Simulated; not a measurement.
# CdMgC2O6, Hartree-Fock: a self-consistent calculation at fixed positions

Program: an electronic-structure code (development build), plane waves with its own PAW datasets. The cell matches entry 9000106 of the Crystallography Open Database, at 1.023 times its volume per atom.

## Input

Lengths are in Å, energies in eV and positions fractional. Keys for the starting density, mixing and convergence are left out.

```yaml
crystal:
  lattice:
    - [2.406854, 4.16879, 0.0]
    - [-2.406854, 4.16879, 0.0]
    - [0.0, -2.779194, 5.253734]
  atoms:
    - { symbol: Cd, position: [0.0, 0.0, 0.0] }
    - { symbol: Mg, position: [0.5, 0.5, 0.5] }
    - { symbol: C, position: [0.2435, 0.2435, 0.7305] }
    - { symbol: C, position: [0.7565, 0.7565, 0.2695] }
    - { symbol: O, position: [0.7618, 0.7662, 0.8367] }
    - { symbol: O, position: [0.3087, 0.7618, 0.8367] }
    - { symbol: O, position: [0.7662, 0.3087, 0.8367] }
    - { symbol: O, position: [0.2382, 0.2338, 0.1633] }
    - { symbol: O, position: [0.6913, 0.2382, 0.1633] }
    - { symbol: O, position: [0.2338, 0.6913, 0.1633] }
kpoints:
  mp_grid: { grid: [3, 3, 2], shift: [0, 0, 0] }
magnetization:
  spin_polarized: false
scf:
  occupations: { method: fermi_dirac, width: 0.0156 }
hamiltonian:
  pseudopotentials: { kind: paw }
  xc: hf
basis:
  ecutwfc: 420
```

## Result

The hybrid ran on the mesh above. Its free energy and density were then corrected to a 5×5×4 mesh, by adding the change that a PBE run showed between the two meshes.

- Free energy: -13904.6879 eV per cell, -1390.4688 eV per atom (its zero depends on the PAW datasets)
- Valence electrons: 74
- k-points at the start of the run: 10
- Spin: not polarised

Electrons near each atom are the smooth valence density's integral over a sphere (radii in Å: Cd 1.40, Mg 1.40, C 1.06, O 0.95). The spheres may overlap, only waves up to 11 Å⁻¹ are summed, and the values aren't ionic charges.

| Atom | Electrons |
|---|---|
| Cd 1 | 22.59 |
| Mg 2 | 9.12 |
| C 3 | 2.35 |
| C 4 | 2.35 |
| O 5 | 5.82 |
| O 6 | 5.82 |
| O 7 | 5.82 |
| O 8 | 5.82 |
| O 9 | 5.82 |
| O 10 | 5.82 |

Long-wave Fourier components of the smooth valence density, as its integral over the cell times exp(-iG·r), in electrons:

| h k l | d, Å | Re | Im |
|---|---|---|---|
| 0 0 1 | 5.254 | 25.2 | 0.00 |
| 0 1 0 | 4.030 | 5.80 | 0.00 |
| 1 0 0 | 4.030 | 5.80 | 0.00 |
| 1 1 -1 | 4.030 | 5.79 | 0.00 |
| 0 1 -1 | 3.685 | 26.3 | 0.00 |
| 1 0 -1 | 3.685 | 26.3 | 0.00 |
| 1 1 0 | 3.685 | 26.3 | 0.00 |
| 0 1 1 | 2.864 | 13.8 | 0.00 |
| 1 0 1 | 2.864 | 13.8 | 0.00 |
| 1 1 -2 | 2.864 | 13.9 | 0.00 |
| 0 0 2 | 2.627 | 3.94 | 0.00 |
| 0 1 -2 | 2.514 | 13.6 | 0.00 |
| 1 0 -2 | 2.514 | 13.6 | 0.00 |
| 1 1 1 | 2.514 | 13.6 | 0.00 |

This state isn't known to be the ground state.
